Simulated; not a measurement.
# In5CoHo, r2SCAN +U: a self-consistent calculation at fixed positions

Program: an electronic-structure code (development build), plane waves with its own PAW datasets. The cell is strained, with displaced atoms. It was generated, and needn't be a real material.

## Input

Lengths are in Å, energies in eV and positions fractional. Keys for the starting density, mixing and convergence are left out.

```yaml
crystal:
  lattice:
    - [4.506326, 0.043279, 0.039943]
    - [0.043279, 4.516562, -0.009374]
    - [0.065102, -0.015278, 7.354078]
  atoms:
    - { symbol: In, position: [0.054613, 0.53266, 0.313484] }
    - { symbol: In, position: [0.467437, 0.000193, 0.317944] }
    - { symbol: In, position: [0.015091, 0.492158, 0.739741] }
    - { symbol: In, position: [0.571443, 0.053939, 0.69995] }
    - { symbol: Co, position: [0.949084, 0.006639, 0.458381], spin: 3.0 }
    - { symbol: In, position: [0.497457, 0.540843, 0.011898] }
    - { symbol: Ho, position: [0.983623, 0.029964, 0.995222], spin: 4.0 }
kpoints:
  mp_grid: { grid: [4, 4, 3], shift: [0.5, 0.0, 0.5] }
magnetization:
  spin_polarized: true
scf:
  occupations: { method: fermi_dirac, width: 0.0567 }
hamiltonian:
  pseudopotentials: { kind: paw }
  xc: r2scan
  hubbard:
    projectors: all-electron-ortho-atomic
    sites:
      - { species: Co, l: d, u_eff: 4.17 }
      - { species: Ho, l: f, u_eff: 5.4 }
basis:
  ecutwfc: 500
```

## Result

- Free energy: -44520.8594 eV per cell, -6360.1228 eV per atom (its zero depends on the PAW datasets)
- Energy extrapolated to zero smearing: -44520.8464 eV per cell
- Valence electrons: 103
- k-points at the start of the run: 24
- Spin: collinear
- Total spin moment of the cell: about 5.9 μB

Electrons near each atom are the smooth valence density's integral over a sphere (radii in Å: In 1.40, Co 1.39, Ho 1.40). The spheres may overlap, only waves up to 11 Å⁻¹ are summed, and the values aren't ionic charges. The spin moments are the program's own, from other spheres that don't overlap.

| Atom | Electrons | Spin moment, μB |
|---|---|---|
| In 1 | 11.66 | -0.01 |
| In 2 | 11.71 | -0.01 |
| In 3 | 11.61 | -0.01 |
| In 4 | 11.65 | 0.00 |
| Co 5 | 16.73 | 1.81 |
| In 6 | 11.59 | -0.01 |
| Ho 7 | 18.90 | 4.07 |

Long-wave Fourier components of the smooth valence density, as its integral over the cell times exp(-iG·r), in electrons:

| h k l | d, Å | Re | Im |
|---|---|---|---|
| 0 0 1 | 7.353 | 1.53 | -3.08 |
| 0 1 0 | 4.516 | 21.2 | -3.00 |
| 1 0 0 | 4.505 | 21.2 | 4.24 |
| 1 0 1 | 3.872 | -10.5 | -2.85 |
| 0 1 -1 | 3.856 | -14.6 | 3.69 |
| 0 1 1 | 3.841 | -4.34 | -3.28 |
| 1 0 -1 | 3.811 | 2.08 | -1.19 |
| 0 0 2 | 3.677 | 7.92 | 13.2 |
| 1 1 0 | 3.221 | 5.89 | 9.11 |
| 1 -1 0 | 3.159 | 1.66 | 12.2 |
| 1 1 1 | 2.960 | 14.0 | -12.0 |
| 1 1 -1 | 2.940 | 18.6 | -5.57 |
| 1 -1 1 | 2.919 | 15.8 | -2.72 |
| 1 -1 -1 | 2.886 | 17.8 | 5.48 |

This state isn't known to be the ground state. An open f shell has many self-consistent states, and a run often ends in a higher one.
